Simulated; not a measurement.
# YB2Ru3, r2SCAN: a self-consistent calculation at fixed positions

Program: an electronic-structure code (development build), plane waves with its own PAW datasets. The cell is a slab in vacuum. It was generated, and needn't be a real material.

## Input

Lengths are in Å, energies in eV and positions fractional. Keys for the starting density, mixing and convergence are left out.

```yaml
crystal:
  lattice:
    - [5.608271, 0.0, 0.0]
    - [-2.785031, -4.872311, 0.0]
    - [0.0, 0.0, 18.82181844]
  atoms:
    - { symbol: "Y", position: [0.947901, 0.976896, 0.47081704] }
    - { symbol: B, position: [0.685157, 0.293789, 0.46104738] }
    - { symbol: B, position: [0.340854, 0.651687, 0.45160355] }
    - { symbol: Ru, position: [0.004892, 0.54445, 0.54839645] }
    - { symbol: Ru, position: [0.45342, 0.464927, 0.53284954] }
    - { symbol: Ru, position: [0.441106, 0.989077, 0.54592938] }
kpoints:
  mp_grid: { grid: [4, 4, 1], shift: [0.5, 0.0, 0.0] }
magnetization:
  spin_polarized: false
scf:
  occupations: { method: fermi_dirac }
  lower_state_search: "off"
hamiltonian:
  pseudopotentials: { kind: paw }
  xc: r2scan
efield:
  axis: 3
  dipole_correction: true
basis:
  ecutwfc: 500
```

## Result

- Free energy: -21836.7775 eV per cell, -3639.4629 eV per atom (its zero depends on the PAW datasets)
- Energy extrapolated to zero smearing: -21836.6117 eV per cell
- Valence electrons: 65
- k-points at the start of the run: 8
- Spin: not polarised

Electrons near each atom are the smooth valence density's integral over a sphere (radii in Å: Y 1.40, B 1.15, Ru 1.40). The spheres may overlap, only waves up to 11 Å⁻¹ are summed, and the values aren't ionic charges.

| Atom | Electrons |
|---|---|
| Y 1 | 8.71 |
| B 2 | 2.39 |
| B 3 | 2.38 |
| Ru 4 | 14.99 |
| Ru 5 | 15.08 |
| Ru 6 | 15.04 |

Long-wave Fourier components of the smooth valence density, as the integral over the cell of the density times exp(-iG·r), in electrons:

| h k l | d, Å | Re | Im |
|---|---|---|---|
| 0 0 1 | 18.822 | -61.8 | 8.94 |
| 0 0 2 | 9.411 | 53.0 | -16.5 |
| 0 0 3 | 6.274 | -40.4 | 21.8 |
| 0 1 0 | 4.872 | -6.53 | 2.43 |
| 1 0 0 | 4.869 | -6.44 | -6.20 |
| 1 -1 0 | 4.853 | -7.02 | -3.99 |
| 0 1 1 | 4.717 | 5.66 | -5.54 |
| 0 1 -1 | 4.717 | 6.72 | 1.08 |
| 1 0 1 | 4.714 | 8.75 | 3.19 |
| 1 0 -1 | 4.714 | 3.67 | 8.54 |
| 0 0 4 | 4.705 | 26.4 | -24.3 |
| 1 -1 1 | 4.699 | 8.49 | -1.33 |
| 1 -1 -1 | 4.699 | 3.81 | 8.88 |
| 0 1 2 | 4.327 | -4.29 | 7.95 |

This state isn't known to be the ground state.
